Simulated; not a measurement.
# Cd2S2O6, r2SCAN: a self-consistent calculation at fixed positions

Program: an electronic-structure code (development build), plane waves with its own PAW datasets. The cell is a known structure type with other elements put in, at an estimated volume. It was generated, and needn't be a real material.

## Input

Lengths are in Å, energies in eV and positions fractional. Keys for the starting density, mixing and convergence are left out.

```yaml
crystal:
  lattice:
    - [5.610676, 0.0, 0.0]
    - [-2.805338, 4.858988, 0.0]
    - [-2.805338, 1.619663, 6.132422]
  atoms:
    - { symbol: Cd, position: [0.0, 0.0, 0.0] }
    - { symbol: Cd, position: [0.5, 0.5, 0.5] }
    - { symbol: S, position: [0.25, 0.75, 0.75], spin: 1.0 }
    - { symbol: S, position: [0.75, 0.25, 0.25] }
    - { symbol: O, position: [0.5192, 0.75, 0.75] }
    - { symbol: O, position: [0.25, 0.0192, 0.75] }
    - { symbol: O, position: [0.9808, 0.4808, 0.75] }
    - { symbol: O, position: [0.4808, 0.25, 0.25] }
    - { symbol: O, position: [0.75, 0.9808, 0.25] }
    - { symbol: O, position: [0.0192, 0.5192, 0.25] }
kpoints:
  mp_grid: { grid: [4, 4, 3], shift: [0.0, 0.0, 0.0] }
magnetization:
  spin_polarized: true
scf:
  occupations: { method: fermi_dirac, width: 0.0254 }
hamiltonian:
  pseudopotentials: { kind: paw }
  xc: r2scan
basis:
  ecutwfc: 500
total_charge: 1.0
```

## Result

- Free energy: -21756.5215 eV per cell, -2175.6521 eV per atom (its zero depends on the PAW datasets)
- Energy extrapolated to zero smearing: -21756.5124 eV per cell
- Valence electrons: 87
- k-points at the start of the run: 17
- Spin: collinear
- Total spin moment of the cell: about 0.0 μB

Electrons near each atom are the smooth valence density's integral over a sphere (radii in Å: Cd 1.40, S 1.32, O 0.95). The spheres may overlap, only waves up to 11 Å⁻¹ are summed, and the values aren't ionic charges. The spin moments are the program's own, from other spheres that don't overlap.

| Atom | Electrons | Spin moment, μB |
|---|---|---|
| Cd 1 | 18.30 | 0.00 |
| Cd 2 | 18.30 | 0.00 |
| S 3 | 8.25 | 0.12 |
| S 4 | 8.25 | -0.12 |
| O 5 | 5.79 | 0.09 |
| O 6 | 5.79 | 0.09 |
| O 7 | 5.79 | 0.09 |
| O 8 | 5.79 | -0.09 |
| O 9 | 5.79 | -0.09 |
| O 10 | 5.79 | -0.09 |

Long-wave Fourier components of the smooth valence density, as its integral over the cell times exp(-iG·r), in electrons:

| h k l | d, Å | Re | Im |
|---|---|---|---|
| 0 1 1 | 4.296 | 16.9 | 0.00 |
| 1 0 -1 | 4.296 | 16.9 | 0.00 |
| 1 -1 0 | 4.296 | 16.9 | 0.00 |
| 1 0 1 | 3.340 | 41.0 | 0.00 |
| 1 -1 -2 | 3.340 | 41.0 | 0.00 |
| 0 1 -1 | 3.340 | 41.0 | 0.00 |
| 0 0 2 | 3.066 | -4.27 | 0.00 |
| 1 1 0 | 2.805 | 19.5 | 0.00 |
| 1 -2 -1 | 2.805 | 19.5 | 0.00 |
| 2 -1 -1 | 2.805 | 19.5 | 0.00 |
| 1 1 1 | 2.551 | 17.4 | 0.00 |
| 1 1 -1 | 2.551 | -17.4 | 0.00 |
| 1 -2 0 | 2.551 | 17.4 | 0.00 |
| 1 -2 -2 | 2.551 | -17.4 | 0.00 |

This state isn't known to be the ground state.
